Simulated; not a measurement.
# Fe4InYb, PBE: a self-consistent calculation at fixed positions

Program: an electronic-structure code (development build), plane waves with its own PAW datasets. The cell is disordered. It was generated, and needn't be a real material.

## Input

Lengths are in Å, energies in eV and positions fractional. Keys for the starting density, mixing and convergence are left out.

```yaml
crystal:
  lattice:
    - [3.894432, -0.64099, -0.169674]
    - [0.337253, 4.730288, -0.130388]
    - [0.233858, 0.354423, 4.650787]
  atoms:
    - { symbol: Fe, position: [0.072638, 0.66725, 0.873373] }
    - { symbol: Fe, position: [0.421095, 0.313726, 0.013013] }
    - { symbol: Fe, position: [0.590419, 0.786735, 0.083773] }
    - { symbol: Fe, position: [0.540542, 0.786446, 0.590005] }
    - { symbol: In, position: [0.111088, 0.939684, 0.287692] }
    - { symbol: Yb, position: [0.769469, 0.3096, 0.530922] }
kpoints:
  mp_grid: { grid: [5, 4, 4], shift: [0.5, 0.0, 0.0] }
magnetization:
  spin_polarized: false
scf:
  occupations: { method: fermi_dirac }
  lower_state_search: "off"
hamiltonian:
  pseudopotentials: { kind: paw }
  xc: pbe
basis:
  ecutwfc: 420
```

## Result

- Free energy: -37308.9257 eV per cell, -6218.1543 eV per atom (its zero depends on the PAW datasets)
- Energy extrapolated to zero smearing: -37308.7066 eV per cell
- Valence electrons: 101
- k-points at the start of the run: 42
- Spin: not polarised

Electrons near each atom are the smooth valence density's integral over a sphere (radii in Å: Fe 1.40, In 1.40, Yb 1.40). The spheres may overlap, only waves up to 11 Å⁻¹ are summed, and the values aren't ionic charges.

| Atom | Electrons |
|---|---|
| Fe 1 | 16.23 |
| Fe 2 | 15.85 |
| Fe 3 | 16.54 |
| Fe 4 | 16.28 |
| In 5 | 12.31 |
| Yb 6 | 22.42 |

Long-wave Fourier components of the smooth valence density, as its integral over the cell times exp(-iG·r), in electrons:

| h k l | d, Å | Re | Im |
|---|---|---|---|
| 0 1 0 | 4.718 | -3.88 | 11.2 |
| 0 0 1 | 4.664 | 1.61 | 3.22 |
| 1 0 0 | 3.934 | -14.0 | 11.1 |
| 0 1 1 | 3.406 | -7.23 | -0.93 |
| 0 1 -1 | 3.235 | -1.62 | 23.7 |
| 1 -1 0 | 3.166 | -8.98 | -2.19 |
| 1 0 -1 | 3.009 | -1.95 | -22.9 |
| 1 0 1 | 3.006 | -8.28 | -19.2 |
| 1 1 0 | 2.896 | 6.05 | -5.35 |
| 1 -1 -1 | 2.663 | 20.6 | 8.58 |
| 1 -1 1 | 2.577 | 16.3 | -20.0 |
| 1 1 1 | 2.495 | -23.3 | 23.2 |
| 1 1 -1 | 2.427 | -11.6 | 27.7 |
| 0 2 0 | 2.359 | -34.8 | 20.7 |

This state isn't known to be the ground state.
